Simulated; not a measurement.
# Pb2Se2O6, PBE: a self-consistent calculation at fixed positions

Program: an electronic-structure code (development build), plane waves with its own PAW datasets. The cell is strained, with displaced atoms. It was generated, and needn't be a real material.

## Input

Lengths are in Å, energies in eV and positions fractional. Keys for the starting density, mixing and convergence are left out.

```yaml
crystal:
  lattice:
    - [4.433218, 0.011485, 0.004872]
    - [0.013936, 5.598028, -0.07173]
    - [-1.836611, -0.087506, 6.281051]
  atoms:
    - { symbol: Pb, position: [0.576447, 0.24676, 0.301336] }
    - { symbol: Pb, position: [0.376605, 0.767606, 0.679468] }
    - { symbol: Se, position: [0.103046, 0.751976, 0.190694] }
    - { symbol: Se, position: [0.92757, 0.242961, 0.839459] }
    - { symbol: O, position: [0.665259, 0.722279, 0.120776] }
    - { symbol: O, position: [0.281071, 0.243719, 0.866731] }
    - { symbol: O, position: [0.219363, 0.46321, 0.364443] }
    - { symbol: O, position: [0.81539, 0.026662, 0.667619] }
    - { symbol: O, position: [0.833789, 0.506483, 0.65876] }
    - { symbol: O, position: [0.213131, 0.007852, 0.327093] }
kpoints:
  mp_grid: { grid: [4, 3, 3], shift: [0.5, 0.0, 0.0] }
magnetization:
  spin_polarized: false
scf:
  occupations: { method: fermi_dirac }
  lower_state_search: "off"
hamiltonian:
  pseudopotentials: { kind: paw }
  xc: pbe
basis:
  ecutwfc: 420
```

## Result

- Free energy: -38147.7754 eV per cell, -3814.7775 eV per atom (its zero depends on the PAW datasets)
- Energy extrapolated to zero smearing: -38147.7753 eV per cell
- Valence electrons: 96
- k-points at the start of the run: 18
- Spin: not polarised

Electrons near each atom are the smooth valence density's integral over a sphere (radii in Å: Pb 1.40, Se 1.40, O 0.95). The spheres may overlap, only waves up to 11 Å⁻¹ are summed, and the values aren't ionic charges.

| Atom | Electrons |
|---|---|
| Pb 1 | 12.02 |
| Pb 2 | 11.79 |
| Se 3 | 15.90 |
| Se 4 | 17.50 |
| O 5 | 5.54 |
| O 6 | 5.96 |
| O 7 | 5.61 |
| O 8 | 5.87 |
| O 9 | 5.60 |
| O 10 | 5.81 |

Long-wave Fourier components of the smooth valence density, as its integral over the cell times exp(-iG·r), in electrons:

| h k l | d, Å | Re | Im |
|---|---|---|---|
| 0 0 1 | 6.282 | -0.27 | -0.96 |
| 0 1 0 | 5.596 | 1.44 | -2.46 |
| 1 0 0 | 4.256 | 9.01 | -5.70 |
| 0 1 -1 | 4.234 | -10.6 | -2.92 |
| 0 1 1 | 4.126 | 11.7 | -0.55 |
| 1 0 -1 | 4.095 | 19.5 | -2.98 |
| 1 -1 0 | 3.392 | -12.4 | 0.42 |
| 1 1 0 | 3.384 | 11.9 | -2.84 |
| 1 1 -1 | 3.328 | -28.5 | -2.76 |
| 1 -1 -1 | 3.282 | 32.5 | 2.91 |
| 0 0 2 | 3.141 | -31.5 | 1.17 |
| 1 0 1 | 3.139 | -2.62 | 6.64 |
| 1 0 -2 | 2.952 | -12.5 | 0.69 |
| 0 2 0 | 2.798 | -25.9 | -1.50 |

This state isn't known to be the ground state.
